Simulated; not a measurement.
# F6KTl2Mo, PBE: a self-consistent calculation at fixed positions

Program: an electronic-structure code (development build), plane waves with its own PAW datasets. The cell is strained, with displaced atoms. It was generated, and needn't be a real material.

## Input

Lengths are in Å, energies in eV and positions fractional. Keys for the starting density, mixing and convergence are left out.

```yaml
crystal:
  lattice:
    - [0.039586, 4.422633, 4.462422]
    - [4.459956, 0.038421, 4.463587]
    - [4.407995, 4.371837, 0.090382]
  atoms:
    - { symbol: F, position: [0.757287, 0.227887, 0.234856] }
    - { symbol: F, position: [0.225055, 0.77111, 0.256057] }
    - { symbol: F, position: [0.223211, 0.780004, 0.761789] }
    - { symbol: F, position: [0.765075, 0.236326, 0.76977] }
    - { symbol: F, position: [0.241274, 0.223577, 0.748666] }
    - { symbol: F, position: [0.764538, 0.792926, 0.216681] }
    - { symbol: K, position: [0.489174, 0.498207, 0.503928] }
    - { symbol: Tl, position: [0.253888, 0.238737, 0.250839] }
    - { symbol: Tl, position: [0.745226, 0.75053, 0.755954] }
    - { symbol: Mo, position: [0.010474, 0.000894, 0.99393] }
kpoints:
  mp_grid: { grid: [4, 4, 4], shift: [0.5, 0.0, 0.0] }
magnetization:
  spin_polarized: false
scf:
  occupations: { method: fermi_dirac }
  lower_state_search: "off"
hamiltonian:
  pseudopotentials: { kind: paw }
  xc: pbe
basis:
  ecutwfc: 420
```

## Result

- Free energy: -34235.8029 eV per cell, -3423.5803 eV per atom (its zero depends on the PAW datasets)
- Energy extrapolated to zero smearing: -34235.5984 eV per cell
- Valence electrons: 91
- k-points at the start of the run: 32
- Spin: not polarised

Electrons near each atom are the smooth valence density's integral over a sphere (radii in Å: F 0.96, K 1.40, Tl 1.40, Mo 1.40). The spheres may overlap, only waves up to 11 Å⁻¹ are summed, and the values aren't ionic charges.

| Atom | Electrons |
|---|---|
| F 1 | 6.70 |
| F 2 | 6.71 |
| F 3 | 6.72 |
| F 4 | 6.70 |
| F 5 | 6.72 |
| F 6 | 6.71 |
| K 7 | 8.08 |
| Tl 8 | 11.09 |
| Tl 9 | 11.09 |
| Mo 10 | 12.90 |

Long-wave Fourier components of the smooth valence density, as its integral over the cell times exp(-iG·r), in electrons:

| h k l | d, Å | Re | Im |
|---|---|---|---|
| 1 1 1 | 5.149 | 8.40 | -0.64 |
| 0 1 0 | 5.089 | 10.9 | -0.36 |
| 1 0 0 | 5.088 | 7.23 | -1.07 |
| 0 0 1 | 5.010 | 7.04 | 0.66 |
| 1 1 0 | 4.416 | 11.4 | 0.52 |
| 0 1 1 | 4.413 | 11.0 | -0.41 |
| 1 0 1 | 4.377 | 10.9 | 3.01 |
| 1 2 1 | 3.155 | 17.9 | -0.46 |
| 2 1 1 | 3.141 | 17.0 | 1.58 |
| 1 -1 0 | 3.113 | 16.9 | -1.77 |
| 1 1 2 | 3.103 | 16.6 | 2.84 |
| 1 0 -1 | 3.090 | 16.5 | 2.10 |
| 0 1 -1 | 3.078 | 16.9 | 1.29 |
| 2 2 1 | 2.691 | 0.71 | -1.04 |

This state isn't known to be the ground state.
